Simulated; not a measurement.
# SeBi2O2, PBE: a self-consistent calculation at fixed positions

Program: an electronic-structure code (development build), plane waves with its own PAW datasets. The cell matches entry 1541953 of the Crystallography Open Database, at 1.000 times its volume per atom.

## Input

Lengths are in Å, energies in eV and positions fractional. Keys for the starting density, mixing and convergence are left out.

```yaml
crystal:
  lattice:
    - [0.0, 3.891401, 0.0]
    - [3.891401, 0.0, 0.0]
    - [1.945701, 1.945701, -6.107129]
  atoms:
    - { symbol: Se, position: [0.0, 0.0, 0.0] }
    - { symbol: Bi, position: [0.353, 0.353, 0.294] }
    - { symbol: Bi, position: [0.647, 0.647, 0.706] }
    - { symbol: O, position: [0.5, 0.0, 0.0] }
    - { symbol: O, position: [0.0, 0.5, 0.0] }
kpoints:
  mp_grid: { grid: [5, 5, 3], shift: [0.0, 0.0, 0.0] }
magnetization:
  spin_polarized: false
scf:
  occupations: { method: tetrahedron }
  lower_state_search: "off"
hamiltonian:
  pseudopotentials: { kind: paw }
  xc: pbe
basis:
  ecutwfc: 420
```

## Result

- Free energy: -31391.2336 eV per cell, -6278.2467 eV per atom (its zero depends on the PAW datasets)
- Valence electrons: 58
- k-points at the start of the run: 24
- Spin: not polarised

Electrons near each atom are the smooth valence density's integral over a sphere (radii in Å: Se 1.40, Bi 1.40, O 0.95). The spheres may overlap, only waves up to 11 Å⁻¹ are summed, and the values aren't ionic charges.

| Atom | Electrons |
|---|---|
| Se 1 | 15.70 |
| Bi 2 | 12.62 |
| Bi 3 | 12.62 |
| O 4 | 5.71 |
| O 5 | 5.71 |

Long-wave Fourier components of the smooth valence density, as its integral over the cell times exp(-iG·r), in electrons:

| h k l | d, Å | Re | Im |
|---|---|---|---|
| 0 0 1 | 6.107 | 18.5 | 0.00 |
| 0 1 0 | 3.708 | 0.69 | 0.00 |
| 1 0 0 | 3.708 | 0.69 | 0.00 |
| 0 1 1 | 3.708 | 0.69 | 0.00 |
| 1 0 1 | 3.708 | 0.69 | 0.00 |
| 0 0 2 | 3.054 | 6.06 | 0.00 |
| 0 1 2 | 2.813 | 23.8 | 0.00 |
| 0 1 -1 | 2.813 | 23.8 | 0.00 |
| 1 0 2 | 2.813 | 23.8 | 0.00 |
| 1 0 -1 | 2.813 | 23.8 | 0.00 |
| 1 -1 0 | 2.752 | 16.1 | 0.00 |
| 1 1 1 | 2.752 | 16.1 | 0.00 |
| 1 1 0 | 2.509 | -1.60 | 0.00 |
| 1 -1 1 | 2.509 | -1.59 | 0.00 |

This state isn't known to be the ground state.
